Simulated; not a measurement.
# Au2Si2Lu, r2SCAN: a self-consistent calculation at fixed positions

Program: an electronic-structure code (development build), plane waves with its own PAW datasets. The cell is a known structure type with other elements put in, at an estimated volume. It was generated, and needn't be a real material.

## Input

Lengths are in Å, energies in eV and positions fractional. Keys for the starting density, mixing and convergence are left out.

```yaml
crystal:
  lattice:
    - [0.0, 4.175795, 0.0]
    - [4.175795, 0.0, 0.0]
    - [2.087897, 2.087897, -5.02954]
  atoms:
    - { symbol: Au, position: [0.75, 0.25, 0.5] }
    - { symbol: Au, position: [0.25, 0.75, 0.5] }
    - { symbol: Si, position: [0.375, 0.375, 0.25] }
    - { symbol: Si, position: [0.625, 0.625, 0.75] }
    - { symbol: Lu, position: [0.0, 0.0, 0.0] }
kpoints:
  mp_grid: { grid: [5, 5, 4], shift: [0.5, 0.5, 0.0] }
magnetization:
  spin_polarized: false
scf:
  occupations: { method: fermi_dirac }
  lower_state_search: "off"
hamiltonian:
  pseudopotentials: { kind: paw }
  xc: r2scan
basis:
  ecutwfc: 500
```

## Result

- Free energy: -42350.7302 eV per cell, -8470.1460 eV per atom (its zero depends on the PAW datasets)
- Energy extrapolated to zero smearing: -42350.7007 eV per cell
- Valence electrons: 71
- k-points at the start of the run: 33
- Spin: not polarised

Electrons near each atom are the smooth valence density's integral over a sphere (radii in Å: Au 1.40, Si 1.40, Lu 1.40). The spheres may overlap, only waves up to 11 Å⁻¹ are summed, and the values aren't ionic charges.

| Atom | Electrons |
|---|---|
| Au 1 | 18.27 |
| Au 2 | 18.27 |
| Si 3 | 3.78 |
| Si 4 | 3.78 |
| Lu 5 | 22.74 |

Long-wave Fourier components of the smooth valence density, as its integral over the cell times exp(-iG·r), in electrons:

| h k l | d, Å | Re | Im |
|---|---|---|---|
| 0 0 1 | 5.029 | -10.2 | 0.00 |
| 0 1 0 | 3.857 | 16.8 | 0.00 |
| 1 0 1 | 3.857 | 16.8 | 0.00 |
| 0 1 1 | 3.857 | 16.8 | 0.00 |
| 1 0 0 | 3.857 | 16.8 | 0.00 |
| 1 1 1 | 2.953 | -4.18 | 0.00 |
| 1 -1 0 | 2.953 | -4.19 | 0.00 |
| 0 1 2 | 2.615 | 16.6 | 0.00 |
| 0 1 -1 | 2.615 | 16.6 | 0.00 |
| 1 0 2 | 2.615 | 16.6 | 0.00 |
| 1 0 -1 | 2.615 | 16.6 | 0.00 |
| 1 1 0 | 2.546 | 35.2 | 0.00 |
| 1 1 2 | 2.546 | 35.2 | 0.00 |
| 1 -1 1 | 2.546 | 35.2 | 0.00 |

This state isn't known to be the ground state.
